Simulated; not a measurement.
# Fe4O4Cl4, r2SCAN +U: a self-consistent calculation at fixed positions

Program: an electronic-structure code (development build), plane waves with its own PAW datasets. The cell matches entry 1010309 of the Crystallography Open Database, at 1.000 times its volume per atom.

## Input

Lengths are in Å, energies in eV and positions fractional. Keys for the starting density, mixing and convergence are left out.

```yaml
crystal:
  lattice:
    - [3.75057042, 7.95120929, 0.0]
    - [0.0, 7.95120929, 3.30050197]
    - [3.75057042, 0.0, 3.30050197]
  atoms:
    - { symbol: Fe, position: [0.2985, 0.7985, 0.7015] }
    - { symbol: Fe, position: [0.7985, 0.2985, 0.2015] }
    - { symbol: Fe, position: [0.2015, 0.7015, 0.2985] }
    - { symbol: Fe, position: [0.7015, 0.2015, 0.7985] }
    - { symbol: O, position: [0.4585, 0.4585, 0.5415] }
    - { symbol: O, position: [0.9585, 0.9585, 0.0415] }
    - { symbol: O, position: [0.0415, 0.0415, 0.4585] }
    - { symbol: O, position: [0.5415, 0.5415, 0.9585] }
    - { symbol: Cl, position: [0.1525, 0.1525, 0.8475] }
    - { symbol: Cl, position: [0.6525, 0.6525, 0.3475] }
    - { symbol: Cl, position: [0.3475, 0.3475, 0.1525] }
    - { symbol: Cl, position: [0.8475, 0.8475, 0.6525] }
kpoints:
  mp_grid: { grid: [4, 4, 4], shift: [0.5, 0.5, 0.0] }
magnetization:
  spin_polarized: true
scf:
  occupations: { method: fermi_dirac }
hamiltonian:
  pseudopotentials: { kind: paw }
  xc: r2scan
  hubbard:
    projectors: all-electron-ortho-atomic
    sites: [{ species: Fe, l: d, u_eff: 3.89 }]
basis:
  ecutwfc: 500
```

## Result

- Free energy: -24551.3086 eV per cell, -2045.9424 eV per atom (its zero depends on the PAW datasets)
- Energy extrapolated to zero smearing: -24551.3086 eV per cell
- Valence electrons: 116
- k-points at the start of the run: 32 (the crystal's symmetry wasn't imposed)
- Spin: collinear
- Total spin moment of the cell: about 0.0 μB

Electrons near each atom are the smooth valence density's integral over a sphere (radii in Å: Fe 1.40, O 0.95, Cl 1.28). The spheres may overlap, only waves up to 11 Å⁻¹ are summed, and the values aren't ionic charges. The spin moments are the program's own, from other spheres that don't overlap.

| Atom | Electrons | Spin moment, μB |
|---|---|---|
| Fe 1 | 15.82 | 3.83 |
| Fe 2 | 15.82 | -3.83 |
| Fe 3 | 15.82 | -3.83 |
| Fe 4 | 15.82 | 3.83 |
| O 5 | 5.81 | 0.00 |
| O 6 | 5.81 | 0.00 |
| O 7 | 5.81 | 0.00 |
| O 8 | 5.81 | 0.00 |
| Cl 9 | 6.29 | 0.00 |
| Cl 10 | 6.29 | 0.00 |
| Cl 11 | 6.29 | 0.00 |
| Cl 12 | 6.29 | 0.00 |

Long-wave Fourier components of the smooth valence density, as its integral over the cell times exp(-iG·r), in electrons:

| h k l | d, Å | Re | Im |
|---|---|---|---|
| 1 1 0 | 7.951 | 60.2 | 0.00 |
| 2 2 0 | 3.976 | 12.9 | 0.00 |
| 0 1 -1 | 3.392 | 0.00 | -32.7 |
| 2 1 1 | 3.392 | 0.00 | -32.7 |
| 1 2 1 | 3.048 | 0.00 | 21.1 |
| 1 0 -1 | 3.048 | 0.00 | 21.1 |
| 1 2 -1 | 2.728 | 0.00 | -17.6 |
| 3 2 1 | 2.728 | 0.00 | -17.6 |
| 3 3 0 | 2.650 | -0.70 | 0.00 |
| 2 1 -1 | 2.539 | 0.00 | 58.2 |
| 2 3 1 | 2.539 | 0.00 | 58.2 |
| 1 1 2 | 2.478 | -13.9 | 0.00 |
| 1 -1 0 | 2.478 | -13.9 | 0.00 |
| 0 0 2 | 2.365 | -21.4 | 0.00 |

This state isn't known to be the ground state.
